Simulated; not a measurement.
# O8Zn4Lu4, PBE: a self-consistent calculation at fixed positions

Program: an electronic-structure code (development build), plane waves with its own PAW datasets. The cell is a known structure type with other elements put in, at an estimated volume. It was generated, and needn't be a real material.

## Input

Lengths are in Å, energies in eV and positions fractional. Keys for the starting density, mixing and convergence are left out.

```yaml
crystal:
  lattice:
    - [3.218736, 0.0, 0.0]
    - [0.0, 5.61117, 0.0]
    - [0.0, 0.0, 10.924487]
  atoms:
    - { symbol: O, position: [0.25, 0.249, 0.461] }
    - { symbol: O, position: [0.75, 0.251, 0.961] }
    - { symbol: O, position: [0.75, 0.751, 0.539] }
    - { symbol: O, position: [0.25, 0.749, 0.039] }
    - { symbol: Zn, position: [0.25, 0.796, 0.631] }
    - { symbol: Zn, position: [0.75, 0.704, 0.131] }
    - { symbol: Zn, position: [0.75, 0.204, 0.369] }
    - { symbol: Zn, position: [0.25, 0.296, 0.869] }
    - { symbol: O, position: [0.25, 0.046, 0.745] }
    - { symbol: O, position: [0.75, 0.454, 0.245] }
    - { symbol: O, position: [0.75, 0.954, 0.255] }
    - { symbol: O, position: [0.25, 0.546, 0.755] }
    - { symbol: Lu, position: [0.25, 0.189, 0.131] }
    - { symbol: Lu, position: [0.75, 0.311, 0.631] }
    - { symbol: Lu, position: [0.75, 0.811, 0.869] }
    - { symbol: Lu, position: [0.25, 0.689, 0.369] }
kpoints:
  mp_grid: { grid: [6, 3, 2], shift: [0.0, 0.0, 0.5] }
magnetization:
  spin_polarized: false
scf:
  occupations: { method: fermi_dirac }
  lower_state_search: "off"
hamiltonian:
  pseudopotentials: { kind: paw }
  xc: pbe
basis:
  ecutwfc: 420
```

## Result

- Free energy: -76752.1304 eV per cell, -4797.0081 eV per atom (its zero depends on the PAW datasets)
- Energy extrapolated to zero smearing: -76752.0263 eV per cell
- Valence electrons: 196
- k-points at the start of the run: 8
- Spin: not polarised

Electrons near each atom are the smooth valence density's integral over a sphere (radii in Å: O 0.95, Zn 1.40, Lu 1.40). The spheres may overlap, only waves up to 11 Å⁻¹ are summed, and the values aren't ionic charges.

| Atom | Electrons |
|---|---|
| O 1 | 5.68 |
| O 2 | 5.68 |
| O 3 | 5.68 |
| O 4 | 5.68 |
| Zn 5 | 12.38 |
| Zn 6 | 12.38 |
| Zn 7 | 12.38 |
| Zn 8 | 12.38 |
| O 9 | 5.74 |
| O 10 | 5.74 |
| O 11 | 5.74 |
| O 12 | 5.74 |
| Lu 13 | 22.89 |
| Lu 14 | 22.89 |
| Lu 15 | 22.89 |
| Lu 16 | 22.89 |

Long-wave Fourier components of the smooth valence density, as its integral over the cell times exp(-iG·r), in electrons:

| h k l | d, Å | Re | Im |
|---|---|---|---|
| 0 0 2 | 5.462 | -12.2 | 0.00 |
| 0 1 1 | 4.991 | 12.9 | 0.00 |
| 0 1 -1 | 4.991 | 12.9 | 0.00 |
| 0 1 2 | 3.914 | -26.8 | 0.00 |
| 0 1 -2 | 3.914 | 26.8 | 0.00 |
| 1 0 1 | 3.087 | -12.2 | 0.00 |
| 1 0 -1 | 3.087 | 12.2 | 0.00 |
| 0 1 3 | 3.055 | -11.3 | 0.00 |
| 0 1 -3 | 3.055 | -11.3 | 0.00 |
| 0 2 0 | 2.806 | -77.7 | 0.00 |
| 0 0 4 | 2.731 | -69.7 | 0.00 |
| 0 2 1 | 2.717 | -36.7 | 0.00 |
| 0 2 -1 | 2.717 | 36.7 | 0.00 |
| 1 1 1 | 2.705 | -44.9 | 0.00 |

This state isn't known to be the ground state.
